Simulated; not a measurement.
# In2Nd4, PBE: a self-consistent calculation at fixed positions

Program: an electronic-structure code (development build), plane waves with its own PAW datasets. The cell is a known structure type with other elements put in, then strained and with its atoms displaced. It was generated, and needn't be a real material.

## Input

Lengths are in Å, energies in eV and positions fractional. Keys for the starting density, mixing and convergence are left out.

```yaml
crystal:
  lattice:
    - [2.706379, 4.677031, 0.003567]
    - [-2.704159, 4.675749, 0.003618]
    - [-6.4e-05, 0.005188, 6.758529]
  atoms:
    - { symbol: In, position: [0.335052, 0.348417, 0.249411] }
    - { symbol: In, position: [0.669697, 0.65486, 0.747208] }
    - { symbol: Nd, position: [0.983812, 0.024289, 0.007366] }
    - { symbol: Nd, position: [0.994656, 0.007473, 0.49799] }
    - { symbol: Nd, position: [0.338402, 0.314891, 0.750833] }
    - { symbol: Nd, position: [0.672746, 0.668751, 0.238825] }
kpoints:
  mp_grid: { grid: [4, 4, 3], shift: [0.0, 0.0, 0.5] }
magnetization:
  spin_polarized: false
scf:
  occupations: { method: fermi_dirac }
  lower_state_search: "off"
hamiltonian:
  pseudopotentials: { kind: paw }
  xc: pbe
basis:
  ecutwfc: 420
```

## Result

- Free energy: -40515.4520 eV per cell, -6752.5753 eV per atom (its zero depends on the PAW datasets)
- Energy extrapolated to zero smearing: -40514.3663 eV per cell
- Valence electrons: 82
- k-points at the start of the run: 26
- Spin: not polarised

Electrons near each atom are the smooth valence density's integral over a sphere (radii in Å: In 1.40, Nd 1.40). The spheres may overlap, only waves up to 11 Å⁻¹ are summed, and the values aren't ionic charges.

| Atom | Electrons |
|---|---|
| In 1 | 11.60 |
| In 2 | 11.59 |
| Nd 3 | 11.60 |
| Nd 4 | 11.58 |
| Nd 5 | 11.60 |
| Nd 6 | 11.61 |

Long-wave Fourier components of the smooth valence density, as its integral over the cell times exp(-iG·r), in electrons:

| h k l | d, Å | Re | Im |
|---|---|---|---|
| 0 0 1 | 6.758 | 0.72 | -0.68 |
| 1 0 0 | 4.684 | -0.25 | 1.86 |
| 0 1 0 | 4.682 | -0.78 | -2.33 |
| 1 1 0 | 4.676 | -0.03 | -0.60 |
| 1 0 1 | 3.851 | -1.46 | 0.10 |
| 0 1 1 | 3.850 | -0.26 | -0.14 |
| 1 0 -1 | 3.849 | 0.89 | 1.71 |
| 1 1 1 | 3.848 | 2.18 | -1.79 |
| 0 1 -1 | 3.848 | -0.41 | -1.02 |
| 1 1 -1 | 3.843 | -2.80 | 0.57 |
| 0 0 2 | 3.379 | -16.8 | -1.82 |
| 1 0 2 | 2.741 | 25.0 | 0.62 |
| 0 1 2 | 2.741 | 25.2 | -0.74 |
| 1 1 2 | 2.741 | 22.8 | -0.31 |

This state isn't known to be the ground state.
